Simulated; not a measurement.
# Ga2ErOs2, a composed functional: a self-consistent calculation at fixed positions

Program: an electronic-structure code (development build), plane waves with its own PAW datasets. The cell is a known structure type with other elements put in, at an estimated volume. It was generated, and needn't be a real material.

## Input

Lengths are in Å, energies in eV and positions fractional. Keys for the starting density, mixing and convergence are left out.

```yaml
crystal:
  lattice:
    - [0.0, 4.19658112, 0.0]
    - [4.19658112, 0.0, 0.0]
    - [2.09829056, 2.09829056, -4.91305533]
  atoms:
    - { symbol: Ga, position: [0.375, 0.375, 0.25] }
    - { symbol: Ga, position: [0.625, 0.625, 0.75] }
    - { symbol: Er, position: [0.0, 0.0, 0.0] }
    - { symbol: Os, position: [0.75, 0.25, 0.5] }
    - { symbol: Os, position: [0.25, 0.75, 0.5] }
kpoints:
  mp_grid: { grid: [3, 3, 2], shift: [0, 0, 0] }
magnetization:
  spin_polarized: false
scf:
  occupations: { method: fermi_dirac, width: 0.0281 }
hamiltonian:
  pseudopotentials: { kind: paw }
  xc: { exchange: pbe, correlation: pbe, exx: { coeff: 0.228 } }
basis:
  ecutwfc: 420
```

## Result

The hybrid ran on the mesh above. Its free energy and density were then corrected to a 5×5×4 mesh, by adding the change that a PBE run showed between the two meshes.

- Free energy: -42415.7786 eV per cell, -8483.1557 eV per atom (its zero depends on the PAW datasets)
- Valence electrons: 80
- k-points at the start of the run: 8
- Spin: not polarised

Electrons near each atom are the smooth valence density's integral over a sphere (radii in Å: Ga 1.40, Er 1.40, Os 1.40). The spheres may overlap, only waves up to 11 Å⁻¹ are summed, and the values aren't ionic charges.

| Atom | Electrons |
|---|---|
| Ga 1 | 12.84 |
| Ga 2 | 12.84 |
| Er 3 | 20.00 |
| Os 4 | 15.04 |
| Os 5 | 15.04 |

Long-wave Fourier components of the smooth valence density, as its integral over the cell times exp(-iG·r), in electrons:

| h k l | d, Å | Re | Im |
|---|---|---|---|
| 0 0 1 | 4.913 | -7.40 | 0.00 |
| 0 1 0 | 3.859 | 2.23 | 0.00 |
| 0 1 1 | 3.859 | 2.23 | 0.00 |
| 1 0 0 | 3.859 | 2.23 | 0.00 |
| 1 0 1 | 3.859 | 2.23 | 0.00 |
| 1 1 1 | 2.967 | 14.7 | 0.00 |
| 1 -1 0 | 2.967 | 14.7 | 0.00 |
| 0 1 2 | 2.582 | 24.9 | 0.00 |
| 0 1 -1 | 2.582 | 24.9 | 0.00 |
| 1 0 2 | 2.582 | 24.9 | 0.00 |
| 1 0 -1 | 2.582 | 24.9 | 0.00 |
| 1 1 0 | 2.540 | 27.8 | 0.00 |
| 1 1 2 | 2.540 | 27.8 | 0.00 |
| 1 -1 1 | 2.540 | 27.8 | 0.00 |

This state isn't known to be the ground state.
